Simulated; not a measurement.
# Al3La, PBE: a self-consistent calculation at fixed positions

Program: an electronic-structure code (development build), plane waves with its own PAW datasets. The cell is a known structure type with other elements put in, at an estimated volume. It was generated, and needn't be a real material.

## Input

Lengths are in Å, energies in eV and positions fractional. Keys for the starting density, mixing and convergence are left out.

```yaml
crystal:
  lattice:
    - [0.0, 3.705641, 3.705641]
    - [3.705641, 0.0, 3.705641]
    - [3.705641, 3.705641, 0.0]
  atoms:
    - { symbol: Al, position: [0.5, 0.5, 0.5] }
    - { symbol: La, position: [0.0, 0.0, 0.0] }
    - { symbol: Al, position: [0.25, 0.25, 0.25] }
    - { symbol: Al, position: [0.75, 0.75, 0.75] }
kpoints:
  mp_grid: { grid: [4, 4, 4], shift: [0.0, 0.0, 0.0] }
magnetization:
  spin_polarized: false
scf:
  occupations: { method: fermi_dirac }
  lower_state_search: "off"
hamiltonian:
  pseudopotentials: { kind: paw }
  xc: pbe
basis:
  ecutwfc: 420
```

## Result

- Free energy: -7862.6512 eV per cell, -1965.6628 eV per atom (its zero depends on the PAW datasets)
- Energy extrapolated to zero smearing: -7862.5767 eV per cell
- Valence electrons: 20
- k-points at the start of the run: 8
- Spin: not polarised

Electrons near each atom are the smooth valence density's integral over a sphere (radii in Å: Al 1.40, La 1.40). The spheres may overlap, only waves up to 11 Å⁻¹ are summed, and the values aren't ionic charges.

| Atom | Electrons |
|---|---|
| Al 1 | 1.71 |
| La 2 | 8.25 |
| Al 3 | 1.84 |
| Al 4 | 1.84 |

Long-wave Fourier components of the smooth valence density, as its integral over the cell times exp(-iG·r), in electrons:

| h k l | d, Å | Re | Im |
|---|---|---|---|
| 0 0 1 | 4.279 | 5.03 | 0.00 |
| 0 1 0 | 4.279 | 5.03 | 0.00 |
| 1 0 0 | 4.279 | 5.03 | 0.00 |
| 1 1 1 | 4.279 | 5.03 | 0.00 |
| 0 1 1 | 3.706 | 4.39 | 0.00 |
| 1 0 1 | 3.706 | 4.39 | 0.00 |
| 1 1 0 | 3.706 | 4.39 | 0.00 |
| 1 2 1 | 2.620 | 3.56 | 0.00 |
| 2 1 1 | 2.620 | 3.56 | 0.00 |
| 0 1 -1 | 2.620 | 3.56 | 0.00 |
| 1 0 -1 | 2.620 | 3.56 | 0.00 |
| 1 1 2 | 2.620 | 3.56 | 0.00 |
| 1 -1 0 | 2.620 | 3.56 | 0.00 |
| 0 1 2 | 2.235 | 2.20 | 0.00 |

This state isn't known to be the ground state.
